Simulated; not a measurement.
# In4O8Cd2, PBE: a self-consistent calculation at fixed positions

Program: an electronic-structure code (development build), plane waves with its own PAW datasets. The cell matches entry 8104161 of the Crystallography Open Database, at 0.995 times its volume per atom.

## Input

Lengths are in Å, energies in eV and positions fractional. Keys for the starting density, mixing and convergence are left out.

```yaml
crystal:
  lattice:
    - [0.0, 4.574616, 4.574616]
    - [4.574616, 0.0, 4.574616]
    - [4.574616, 4.574616, 0.0]
  atoms:
    - { symbol: In, position: [0.625, 0.625, 0.625] }
    - { symbol: In, position: [0.125, 0.625, 0.625] }
    - { symbol: In, position: [0.625, 0.625, 0.125] }
    - { symbol: In, position: [0.625, 0.125, 0.625] }
    - { symbol: O, position: [0.865, 0.865, 0.865] }
    - { symbol: O, position: [0.845, 0.385, 0.385] }
    - { symbol: O, position: [0.865, 0.865, 0.405] }
    - { symbol: O, position: [0.385, 0.845, 0.385] }
    - { symbol: O, position: [0.405, 0.865, 0.865] }
    - { symbol: O, position: [0.385, 0.385, 0.385] }
    - { symbol: O, position: [0.865, 0.405, 0.865] }
    - { symbol: O, position: [0.385, 0.385, 0.845] }
    - { symbol: Cd, position: [0.0, 0.0, 0.0] }
    - { symbol: Cd, position: [0.25, 0.25, 0.25] }
kpoints:
  mp_grid: { grid: [4, 4, 4], shift: [0.0, 0.0, 0.0] }
magnetization:
  spin_polarized: false
scf:
  occupations: { method: fermi_dirac }
  lower_state_search: "off"
hamiltonian:
  pseudopotentials: { kind: paw }
  xc: pbe
basis:
  ecutwfc: 420
```

## Result

- Free energy: -43439.7379 eV per cell, -3102.8384 eV per atom (its zero depends on the PAW datasets)
- Energy extrapolated to zero smearing: -43439.7372 eV per cell
- Valence electrons: 140
- k-points at the start of the run: 8
- Spin: not polarised

Electrons near each atom are the smooth valence density's integral over a sphere (radii in Å: In 1.40, O 0.95, Cd 1.40). The spheres may overlap, only waves up to 11 Å⁻¹ are summed, and the values aren't ionic charges.

| Atom | Electrons |
|---|---|
| In 1 | 11.64 |
| In 2 | 11.64 |
| In 3 | 11.64 |
| In 4 | 11.64 |
| O 5 | 5.67 |
| O 6 | 5.67 |
| O 7 | 5.67 |
| O 8 | 5.67 |
| O 9 | 5.67 |
| O 10 | 5.67 |
| O 11 | 5.67 |
| O 12 | 5.67 |
| Cd 13 | 18.89 |
| Cd 14 | 18.89 |

Long-wave Fourier components of the smooth valence density, as its integral over the cell times exp(-iG·r), in electrons:

| h k l | d, Å | Re | Im |
|---|---|---|---|
| 0 1 0 | 5.282 | -0.55 | 0.55 |
| 1 0 0 | 5.282 | -0.55 | 0.55 |
| 1 1 1 | 5.282 | -0.55 | -0.55 |
| 0 0 1 | 5.282 | -0.55 | 0.55 |
| 1 -1 0 | 3.235 | 28.8 | 0.00 |
| 1 2 1 | 3.235 | 28.8 | 0.00 |
| 2 1 1 | 3.235 | 28.8 | 0.00 |
| 0 1 -1 | 3.235 | 28.8 | 0.00 |
| 1 0 -1 | 3.235 | 28.8 | 0.00 |
| 1 1 2 | 3.235 | 28.8 | 0.00 |
| 0 1 2 | 2.759 | 21.8 | 21.8 |
| 0 2 1 | 2.759 | 21.8 | 21.8 |
| 1 0 2 | 2.759 | 21.8 | 21.8 |
| 1 2 2 | 2.759 | 21.8 | -21.8 |

This state isn't known to be the ground state.
